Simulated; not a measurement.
# Mo2Ag2S8, r2SCAN: a self-consistent calculation at fixed positions

Program: an electronic-structure code (development build), plane waves with its own PAW datasets. The cell is a known structure type with other elements put in, at an estimated volume. It was generated, and needn't be a real material.

## Input

Lengths are in Å, energies in eV and positions fractional. Keys for the starting density, mixing and convergence are left out.

```yaml
crystal:
  lattice:
    - [0.0, 6.51529753, 0.0]
    - [6.51529753, 0.0, 0.0]
    - [3.25764877, 3.25764877, -7.1510129]
  atoms:
    - { symbol: Mo, position: [0.375, 0.125, 0.75] }
    - { symbol: Mo, position: [0.625, 0.875, 0.25] }
    - { symbol: Ag, position: [0.125, 0.375, 0.25] }
    - { symbol: Ag, position: [0.875, 0.625, 0.75] }
    - { symbol: S, position: [0.42408, 0.27248, 0.91624] }
    - { symbol: S, position: [0.77248, 0.65968, 0.41624] }
    - { symbol: S, position: [0.15968, 0.81128, 0.91624] }
    - { symbol: S, position: [0.31128, 0.92408, 0.41624] }
    - { symbol: S, position: [0.57592, 0.72752, 0.08376] }
    - { symbol: S, position: [0.22752, 0.34032, 0.58376] }
    - { symbol: S, position: [0.84032, 0.18872, 0.08376] }
    - { symbol: S, position: [0.68872, 0.07592, 0.58376] }
kpoints:
  mp_grid: { grid: [3, 3, 3], shift: [0.0, 0.0, 0.5] }
magnetization:
  spin_polarized: false
scf:
  occupations: { method: methfessel_paxton, width: 0.0906 }
  lower_state_search: "off"
hamiltonian:
  pseudopotentials: { kind: paw }
  xc: r2scan
basis:
  ecutwfc: 500
```

## Result

- Free energy: -32389.1308 eV per cell, -2699.0942 eV per atom (its zero depends on the PAW datasets)
- Energy extrapolated to zero smearing: -32389.1293 eV per cell
- Valence electrons: 114
- k-points at the start of the run: 6
- Spin: not polarised

Electrons near each atom are the smooth valence density's integral over a sphere (radii in Å: Mo 1.40, Ag 1.40, S 1.32). The spheres may overlap, only waves up to 11 Å⁻¹ are summed, and the values aren't ionic charges.

| Atom | Electrons |
|---|---|
| Mo 1 | 13.57 |
| Mo 2 | 13.57 |
| Ag 3 | 17.69 |
| Ag 4 | 17.69 |
| S 5 | 5.41 |
| S 6 | 5.41 |
| S 7 | 5.41 |
| S 8 | 5.41 |
| S 9 | 5.41 |
| S 10 | 5.41 |
| S 11 | 5.41 |
| S 12 | 5.41 |

Long-wave Fourier components of the smooth valence density, as its integral over the cell times exp(-iG·r), in electrons:

| h k l | d, Å | Re | Im |
|---|---|---|---|
| 0 1 0 | 5.929 | -1.52 | 0.00 |
| 0 1 1 | 5.929 | -1.52 | 0.00 |
| 1 0 0 | 5.929 | 1.52 | 0.00 |
| 1 0 1 | 5.929 | -1.52 | 0.00 |
| 1 1 0 | 3.873 | -49.3 | 0.00 |
| 1 1 2 | 3.873 | 49.3 | 0.00 |
| 1 -1 1 | 3.873 | 49.3 | 0.00 |
| 1 -1 -1 | 3.873 | -49.3 | 0.00 |
| 0 1 -1 | 3.847 | 1.62 | 0.00 |
| 1 0 -1 | 3.847 | 1.62 | 0.00 |
| 0 1 2 | 3.847 | 1.62 | 0.00 |
| 1 0 2 | 3.847 | -1.62 | 0.00 |
| 0 0 2 | 3.575 | -33.0 | 0.00 |
| 0 2 1 | 3.258 | 30.9 | 0.00 |

This state isn't known to be the ground state.
